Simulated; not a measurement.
# Ir4Li4Gd2, PBE +U: a self-consistent calculation at fixed positions

Program: an electronic-structure code (development build), plane waves with its own PAW datasets. The cell is a known structure type with other elements put in, then strained and with its atoms displaced. It was generated, and needn't be a real material.

## Input

Lengths are in Å, energies in eV and positions fractional. Keys for the starting density, mixing and convergence are left out.

```yaml
crystal:
  lattice:
    - [-0.023645, 4.864421, 2.984673]
    - [0.028018, -4.887908, 3.022437]
    - [5.723425, -0.018516, -2.999437]
  atoms:
    - { symbol: Ir, position: [0.740903, 0.482788, 0.976749], spin: 1.0 }
    - { symbol: Ir, position: [0.97754, 0.727836, 0.491005], spin: 1.0 }
    - { symbol: Ir, position: [0.24824, 0.52503, 0.999977], spin: 1.0 }
    - { symbol: Ir, position: [0.991955, 0.258007, 0.492142], spin: 1.0 }
    - { symbol: Li, position: [0.706944, 0.814711, 0.264781] }
    - { symbol: Li, position: [0.033514, 0.423177, 0.246105] }
    - { symbol: Li, position: [0.294763, 0.195496, 0.753718] }
    - { symbol: Li, position: [0.919613, 0.537587, 0.736974] }
    - { symbol: Gd, position: [0.397128, 0.129814, 0.255932], spin: 7.0 }
    - { symbol: Gd, position: [0.604567, 0.846601, 0.748399], spin: 7.0 }
kpoints:
  mp_grid: { grid: [4, 4, 3], shift: [0.0, 0.0, 0.5] }
magnetization:
  spin_polarized: true
scf:
  occupations: { method: fermi_dirac, width: 0.0661 }
hamiltonian:
  pseudopotentials: { kind: paw }
  xc: pbe
  hubbard:
    projectors: all-electron-ortho-atomic
    sites:
      - { species: Gd, l: f, u: 3.49, j: 0.66 }
      - { species: Ir, l: d, u: 3.95, j: 0.55 }
basis:
  ecutwfc: 420
```

## Result

- Free energy: -67213.2639 eV per cell, -6721.3264 eV per atom (its zero depends on the PAW datasets)
- Energy extrapolated to zero smearing: -67213.2390 eV per cell
- Valence electrons: 116
- k-points at the start of the run: 26
- Spin: collinear
- Total spin moment of the cell: about 13.2 μB

Electrons near each atom are the smooth valence density's integral over a sphere (radii in Å: Ir 1.40, Li 1.40, Gd 1.40). The spheres may overlap, only waves up to 11 Å⁻¹ are summed, and the values aren't ionic charges. The spin moments are the program's own, from other spheres that don't overlap.

| Atom | Electrons | Spin moment, μB |
|---|---|---|
| Ir 1 | 16.12 | -0.19 |
| Ir 2 | 16.12 | -0.22 |
| Ir 3 | 16.07 | -0.25 |
| Ir 4 | 16.18 | -0.18 |
| Li 5 | 4.37 | -0.01 |
| Li 6 | 4.56 | -0.01 |
| Li 7 | 4.17 | -0.01 |
| Li 8 | 4.87 | -0.01 |
| Gd 9 | 15.54 | 7.07 |
| Gd 10 | 15.53 | 7.08 |

Long-wave Fourier components of the smooth valence density, as its integral over the cell times exp(-iG·r), in electrons:

| h k l | d, Å | Re | Im |
|---|---|---|---|
| 0 0 1 | 5.725 | -1.17 | 0.60 |
| 1 -1 0 | 4.876 | -5.04 | -0.17 |
| 0 1 0 | 4.695 | -15.1 | 1.25 |
| 0 1 -1 | 4.672 | -6.42 | 4.52 |
| 1 0 -1 | 4.664 | -11.7 | -1.19 |
| 1 0 0 | 4.649 | 7.71 | 3.40 |
| 1 -1 -1 | 3.732 | 15.6 | -1.69 |
| 1 -1 1 | 3.693 | -18.3 | 2.39 |
| 0 1 1 | 3.073 | -32.6 | -2.33 |
| 1 0 -2 | 3.062 | 36.8 | -0.14 |
| 0 1 -2 | 3.053 | -33.6 | 2.18 |
| 1 0 1 | 3.049 | -32.3 | -3.58 |
| 1 1 -1 | 3.003 | -0.12 | -0.21 |
| 0 0 2 | 2.863 | 10.4 | 5.40 |

This state isn't known to be the ground state.
